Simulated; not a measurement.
# LiCl, r2SCAN: a self-consistent calculation at fixed positions

Program: an electronic-structure code (development build), plane waves with its own PAW datasets. The cell is a known structure type with other elements put in, at an estimated volume, with no exact symmetry. It was generated, and needn't be a real material.

## Input

Lengths are in Å, energies in eV and positions fractional. Keys for the starting density, mixing and convergence are left out.

```yaml
crystal:
  lattice:
    - [0.00469014, 2.45356123, 2.41338392]
    - [2.45375957, 0.01275697, 2.40531608]
    - [2.4680961, 2.45983094, -0.00158058]
  atoms:
    - { symbol: Li, position: [0.995762, 0.988107, 0.020472] }
    - { symbol: Cl, position: [0.472891, 0.512728, 0.475275] }
kpoints:
  mp_grid: { grid: [6, 6, 6], shift: [0.0, 0.0, 0.5] }
magnetization:
  spin_polarized: false
scf:
  occupations: { method: fermi_dirac }
  lower_state_search: "off"
hamiltonian:
  pseudopotentials: { kind: paw }
  xc: r2scan
basis:
  ecutwfc: 500
```

## Result

- Free energy: -1292.6854 eV per cell, -646.3427 eV per atom (its zero depends on the PAW datasets)
- Energy extrapolated to zero smearing: -1292.6854 eV per cell
- Valence electrons: 10
- k-points at the start of the run: 108
- Spin: not polarised

Electrons near each atom are the smooth valence density's integral over a sphere (radii in Å: Li 1.40, Cl 1.28). The spheres may overlap, only waves up to 11 Å⁻¹ are summed, and the values aren't ionic charges.

| Atom | Electrons |
|---|---|
| Li 1 | 2.99 |
| Cl 2 | 6.35 |

Long-wave Fourier components of the smooth valence density, as its integral over the cell times exp(-iG·r), in electrons:

| h k l | d, Å | Re | Im |
|---|---|---|---|
| 0 0 1 | 2.825 | -1.44 | -0.75 |
| 1 1 1 | 2.823 | -1.37 | -0.86 |
| 1 0 0 | 2.816 | -1.41 | -0.51 |
| 0 1 0 | 2.803 | -1.43 | 0.40 |
| 0 1 1 | 2.458 | 4.15 | 0.10 |
| 1 0 1 | 2.450 | 3.99 | 0.62 |
| 1 1 0 | 2.410 | 4.01 | 0.38 |
| 1 1 2 | 1.742 | 2.04 | 0.08 |
| 1 -1 0 | 1.729 | 2.05 | 0.11 |
| 1 0 -1 | 1.724 | 2.05 | 0.22 |
| 2 1 1 | 1.720 | 1.99 | 0.28 |
| 1 2 1 | 1.718 | 2.03 | 0.18 |
| 0 1 -1 | 1.716 | 1.99 | 0.12 |
| 0 1 2 | 1.484 | 1.03 | -0.27 |

This state isn't known to be the ground state.
